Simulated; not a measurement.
# Bi4Pt6S4, PBE: a self-consistent calculation at fixed positions

Program: an electronic-structure code (development build), plane waves with its own PAW datasets. The cell is strained, with displaced atoms. It was generated, and needn't be a real material.

## Input

Lengths are in Å, energies in eV and positions fractional. Keys for the starting density, mixing and convergence are left out.

```yaml
crystal:
  lattice:
    - [-4.505441, 4.178642, 4.591729]
    - [4.279101, -4.079003, 4.265751]
    - [4.487381, 4.060943, -4.49209]
  atoms:
    - { symbol: Bi, position: [0.503637, 0.005174, 0.493706] }
    - { symbol: Bi, position: [0.015238, 0.012122, 0.018354] }
    - { symbol: Bi, position: [0.997204, 0.485611, 0.506422] }
    - { symbol: Bi, position: [0.487588, 0.501968, 0.991983] }
    - { symbol: Pt, position: [0.252356, 0.540492, 0.291413] }
    - { symbol: Pt, position: [0.748339, 0.969954, 0.205907] }
    - { symbol: Pt, position: [0.298553, 0.246065, 0.538358] }
    - { symbol: Pt, position: [0.216958, 0.759621, 0.965269] }
    - { symbol: Pt, position: [0.530834, 0.280329, 0.245624] }
    - { symbol: Pt, position: [0.964579, 0.223469, 0.753839] }
    - { symbol: S, position: [0.943699, 0.501681, 0.994407] }
    - { symbol: S, position: [0.013119, 0.953027, 0.50385] }
    - { symbol: S, position: [0.556308, 0.551556, 0.547038] }
    - { symbol: S, position: [0.497279, 0.998936, 0.946625] }
kpoints:
  mp_grid: { grid: [3, 3, 3], shift: [0.5, 0.0, 0.5] }
magnetization:
  spin_polarized: false
scf:
  occupations: { method: fermi_dirac }
  lower_state_search: "off"
hamiltonian:
  pseudopotentials: { kind: paw }
  xc: pbe
basis:
  ecutwfc: 420
```

## Result

- Free energy: -128336.6767 eV per cell, -9166.9055 eV per atom (its zero depends on the PAW datasets)
- Energy extrapolated to zero smearing: -128336.6172 eV per cell
- Valence electrons: 192
- k-points at the start of the run: 14
- Spin: not polarised

Electrons near each atom are the smooth valence density's integral over a sphere (radii in Å: Bi 1.40, Pt 1.40, S 1.32). The spheres may overlap, only waves up to 11 Å⁻¹ are summed, and the values aren't ionic charges.

| Atom | Electrons |
|---|---|
| Bi 1 | 12.74 |
| Bi 2 | 12.71 |
| Bi 3 | 12.70 |
| Bi 4 | 12.71 |
| Pt 5 | 17.04 |
| Pt 6 | 17.08 |
| Pt 7 | 17.00 |
| Pt 8 | 16.97 |
| Pt 9 | 16.98 |
| Pt 10 | 16.95 |
| S 11 | 5.39 |
| S 12 | 5.34 |
| S 13 | 5.44 |
| S 14 | 5.52 |

Long-wave Fourier components of the smooth valence density, as its integral over the cell times exp(-iG·r), in electrons:

| h k l | d, Å | Re | Im |
|---|---|---|---|
| 1 0 -1 | 6.390 | 1.33 | -21.5 |
| 1 0 0 | 6.100 | -1.99 | -22.7 |
| 0 1 0 | 6.070 | 1.25 | -23.3 |
| 1 -1 0 | 6.011 | -2.19 | 19.4 |
| 0 0 1 | 5.990 | 0.99 | -20.6 |
| 0 1 -1 | 5.960 | 1.50 | 24.5 |
| 1 1 -1 | 4.423 | 1.49 | 0.34 |
| 1 -1 -1 | 4.379 | 2.45 | 1.78 |
| 1 -1 1 | 4.119 | 3.15 | 0.66 |
| 2 0 -1 | 3.655 | 9.36 | -28.0 |
| 2 -1 -1 | 3.623 | -9.01 | 27.4 |
| 1 1 -2 | 3.590 | -11.3 | -28.5 |
| 1 0 -2 | 3.584 | -12.6 | -25.3 |
| 1 1 0 | 3.528 | 9.93 | 25.4 |

This state isn't known to be the ground state.
